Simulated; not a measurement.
# Sn2Lu2PdAu, PBE: a self-consistent calculation at fixed positions

Program: an electronic-structure code (development build), plane waves with its own PAW datasets. The cell is a crystal's, with a point defect. It was generated, and needn't be a real material.

## Input

Lengths are in Å, energies in eV and positions fractional. Keys for the starting density, mixing and convergence are left out.

```yaml
crystal:
  lattice:
    - [-3.310842, 6.617582, 3.343339]
    - [3.209229, 0.024872, 3.191982]
    - [3.230138, 3.266458, 0.003962]
  atoms:
    - { symbol: Sn, position: [0.9993, 0.009005, 0.99766] }
    - { symbol: Sn, position: [0.501, 0.516222, 0.971544] }
    - { symbol: Lu, position: [0.248912, 0.760995, 0.516792] }
    - { symbol: Lu, position: [0.750244, 0.261965, 0.483332] }
    - { symbol: Pd, position: [0.121186, 0.380114, 0.239136] }
    - { symbol: Au, position: [0.630477, 0.869814, 0.256878] }
kpoints:
  mp_grid: { grid: [3, 5, 5], shift: [0.0, 0.5, 0.0] }
magnetization:
  spin_polarized: false
scf:
  occupations: { method: fermi_dirac }
  lower_state_search: "off"
hamiltonian:
  pseudopotentials: { kind: paw }
  xc: pbe
basis:
  ecutwfc: 420
```

## Result

- Free energy: -61640.0317 eV per cell, -10273.3386 eV per atom (its zero depends on the PAW datasets)
- Energy extrapolated to zero smearing: -61639.9884 eV per cell
- Valence electrons: 115
- k-points at the start of the run: 38
- Spin: not polarised

Electrons near each atom are the smooth valence density's integral over a sphere (radii in Å: Sn 1.40, Lu 1.40, Pd 1.40, Au 1.40). The spheres may overlap, only waves up to 11 Å⁻¹ are summed, and the values aren't ionic charges.

| Atom | Electrons |
|---|---|
| Sn 1 | 12.38 |
| Sn 2 | 12.40 |
| Lu 3 | 22.90 |
| Lu 4 | 22.97 |
| Pd 5 | 17.50 |
| Au 6 | 18.14 |

Long-wave Fourier components of the smooth valence density, as its integral over the cell times exp(-iG·r), in electrons:

| h k l | d, Å | Re | Im |
|---|---|---|---|
| 1 0 0 | 7.648 | 0.39 | 1.39 |
| 1 0 1 | 3.919 | 6.00 | -2.99 |
| 0 1 1 | 3.891 | -4.21 | -1.56 |
| 0 1 0 | 3.854 | -0.53 | 1.28 |
| 2 0 0 | 3.824 | -19.5 | -27.9 |
| 1 1 1 | 3.745 | -19.0 | 30.3 |
| 0 0 1 | 3.740 | -18.7 | -25.4 |
| 1 -1 0 | 3.707 | -18.8 | 25.7 |
| 2 0 1 | 3.281 | 28.4 | 1.82 |
| 1 -1 -1 | 3.244 | 28.1 | 2.83 |
| 1 1 0 | 3.227 | 28.2 | -3.74 |
| 2 1 1 | 3.005 | 1.84 | 0.31 |
| 1 0 -1 | 2.987 | -3.21 | 0.86 |
| 2 -1 0 | 2.982 | -1.66 | 1.26 |

This state isn't known to be the ground state.
